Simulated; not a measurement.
# La3Pt3Mg3, PBE: a self-consistent calculation at fixed positions

Program: an electronic-structure code (development build), plane waves with its own PAW datasets. The cell is a known structure type with other elements put in, at an estimated volume. It was generated, and needn't be a real material.

## Input

Lengths are in Å, energies in eV and positions fractional. Keys for the starting density, mixing and convergence are left out.

```yaml
crystal:
  lattice:
    - [3.880375, 6.721003, 0.0]
    - [-3.880375, 6.721003, 0.0]
    - [0.0, 0.0, 4.150631]
  atoms:
    - { symbol: La, position: [0.58362, 0.41638, 0.5] }
    - { symbol: La, position: [0.41638, 0.0, 0.5] }
    - { symbol: La, position: [0.0, 0.58362, 0.5] }
    - { symbol: Pt, position: [0.0, 0.0, 0.5] }
    - { symbol: Mg, position: [0.2375, 0.7625, 0.0] }
    - { symbol: Mg, position: [0.7625, 0.0, 0.0] }
    - { symbol: Mg, position: [0.0, 0.2375, 0.0] }
    - { symbol: Pt, position: [0.3333, 0.3334, 0.0] }
    - { symbol: Pt, position: [0.6667, 0.6666, 0.0] }
kpoints:
  mp_grid: { grid: [3, 3, 4], shift: [0.0, 0.0, 0.5] }
magnetization:
  spin_polarized: false
scf:
  occupations: { method: fermi_dirac }
  lower_state_search: "off"
hamiltonian:
  pseudopotentials: { kind: paw }
  xc: pbe
basis:
  ecutwfc: 420
```

## Result

- Free energy: -62098.9417 eV per cell, -6899.8824 eV per atom (its zero depends on the PAW datasets)
- Energy extrapolated to zero smearing: -62098.8102 eV per cell
- Valence electrons: 117
- k-points at the start of the run: 8
- Spin: not polarised

Electrons near each atom are the smooth valence density's integral over a sphere (radii in Å: La 1.40, Pt 1.40, Mg 1.40). The spheres may overlap, only waves up to 11 Å⁻¹ are summed, and the values aren't ionic charges.

| Atom | Electrons |
|---|---|
| La 1 | 8.22 |
| La 2 | 8.22 |
| La 3 | 8.22 |
| Pt 4 | 16.97 |
| Mg 5 | 9.02 |
| Mg 6 | 9.02 |
| Mg 7 | 9.02 |
| Pt 8 | 16.95 |
| Pt 9 | 16.95 |

Long-wave Fourier components of the smooth valence density, as the integral over the cell of the density times exp(-iG·r), in electrons:

| h k l | d, Å | Re | Im |
|---|---|---|---|
| 0 1 0 | 6.721 | 4.20 | 0.00 |
| 1 0 0 | 6.721 | 4.22 | 0.00 |
| 1 1 0 | 6.721 | 4.22 | 0.00 |
| 0 0 1 | 4.151 | 19.5 | 0.00 |
| 1 2 0 | 3.880 | 26.1 | 3.75 |
| 1 -1 0 | 3.880 | 26.1 | 3.75 |
| 2 1 0 | 3.880 | 26.1 | -3.75 |
| 0 1 1 | 3.531 | -12.4 | 0.00 |
| 0 1 -1 | 3.531 | -12.4 | 0.00 |
| 1 0 1 | 3.531 | -12.4 | 0.00 |
| 1 0 -1 | 3.531 | -12.4 | 0.00 |
| 1 1 1 | 3.531 | -12.4 | 0.00 |
| 1 1 -1 | 3.531 | -12.4 | 0.00 |
| 0 2 0 | 3.361 | 2.29 | 0.00 |

This state isn't known to be the ground state.
